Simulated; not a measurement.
# NiGe2O2H5, a composed functional: a self-consistent calculation at fixed positions

Program: an electronic-structure code (development build), plane waves with its own PAW datasets. The cell is a known structure type with other elements put in, then strained and with its atoms displaced. It was generated, and needn't be a real material.

## Input

Lengths are in Å, energies in eV and positions fractional. Keys for the starting density, mixing and convergence are left out.

```yaml
crystal:
  lattice:
    - [0.771505, 3.298103, 2.780185]
    - [2.547045, -3.477738, 2.791768]
    - [3.379136, 3.484488, -2.787121]
  atoms:
    - { symbol: Ni, position: [0.445135, 0.024407, 0.933684] }
    - { symbol: Ge, position: [0.894618, 0.751383, 0.418117] }
    - { symbol: Ge, position: [0.607239, 0.738556, 0.694751] }
    - { symbol: O, position: [0.918272, 0.5401, 0.135405] }
    - { symbol: O, position: [0.077003, 0.004277, 0.486011] }
    - { symbol: H, position: [0.432021, 0.566358, 0.60487] }
    - { symbol: H, position: [0.770098, 0.609507, 0.801356] }
    - { symbol: H, position: [0.32682, 0.999573, 0.13299] }
    - { symbol: H, position: [0.299426, 0.102837, 0.850332] }
    - { symbol: H, position: [0.665654, 0.206972, 0.983738] }
kpoints:
  mp_grid: { grid: [3, 2, 2], shift: [0, 0, 0] }
magnetization:
  spin_polarized: false
scf:
  occupations: { method: methfessel_paxton, width: 0.1003 }
hamiltonian:
  pseudopotentials: { kind: paw }
  xc:
    exchange: pbe
    correlation: pbe
    exx: { coeff: 0.382, omega: 0.101 }
basis:
  ecutwfc: 420
```

## Result

The hybrid ran on the mesh above. Its free energy and density were then corrected to a 4×4×4 mesh, by adding the change that a PBE run showed between the two meshes.

- Free energy: -15612.9467 eV per cell, -1561.2947 eV per atom (its zero depends on the PAW datasets)
- Valence electrons: 63
- k-points at the start of the run: 8
- Spin: not polarised

Electrons near each atom are the smooth valence density's integral over a sphere (radii in Å: Ni 1.38, Ge 1.40, O 0.95, H 0.66). The spheres may overlap, only waves up to 11 Å⁻¹ are summed, and the values aren't ionic charges.

| Atom | Electrons |
|---|---|
| Ni 1 | 20.82 |
| Ge 2 | 17.51 |
| Ge 3 | 18.09 |
| O 4 | 5.93 |
| O 5 | 6.06 |
| H 6 | 1.02 |
| H 7 | 0.76 |
| H 8 | 1.00 |
| H 9 | 1.29 |
| H 10 | 0.76 |

Long-wave Fourier components of the smooth valence density, as its integral over the cell times exp(-iG·r), in electrons:

| h k l | d, Å | Re | Im |
|---|---|---|---|
| 0 0 1 | 4.985 | -0.08 | 8.79 |
| 0 1 0 | 4.721 | 15.3 | 21.6 |
| 0 1 -1 | 4.376 | 10.5 | -23.8 |
| 1 0 0 | 4.231 | -6.89 | 8.58 |
| 1 0 1 | 3.715 | -18.7 | -30.0 |
| 1 -1 1 | 3.387 | -38.2 | -1.91 |
| 1 1 0 | 3.195 | -26.2 | -7.73 |
| 1 -1 0 | 3.109 | 1.63 | -13.7 |
| 0 1 1 | 2.911 | 3.03 | -6.58 |
| 1 0 -1 | 2.890 | -17.0 | 11.8 |
| 1 1 -1 | 2.784 | -23.4 | 0.10 |
| 0 1 -2 | 2.672 | 12.7 | -19.4 |
| 1 1 1 | 2.604 | -1.21 | -9.41 |
| 1 -1 2 | 2.570 | 7.04 | -17.2 |

This state isn't known to be the ground state.
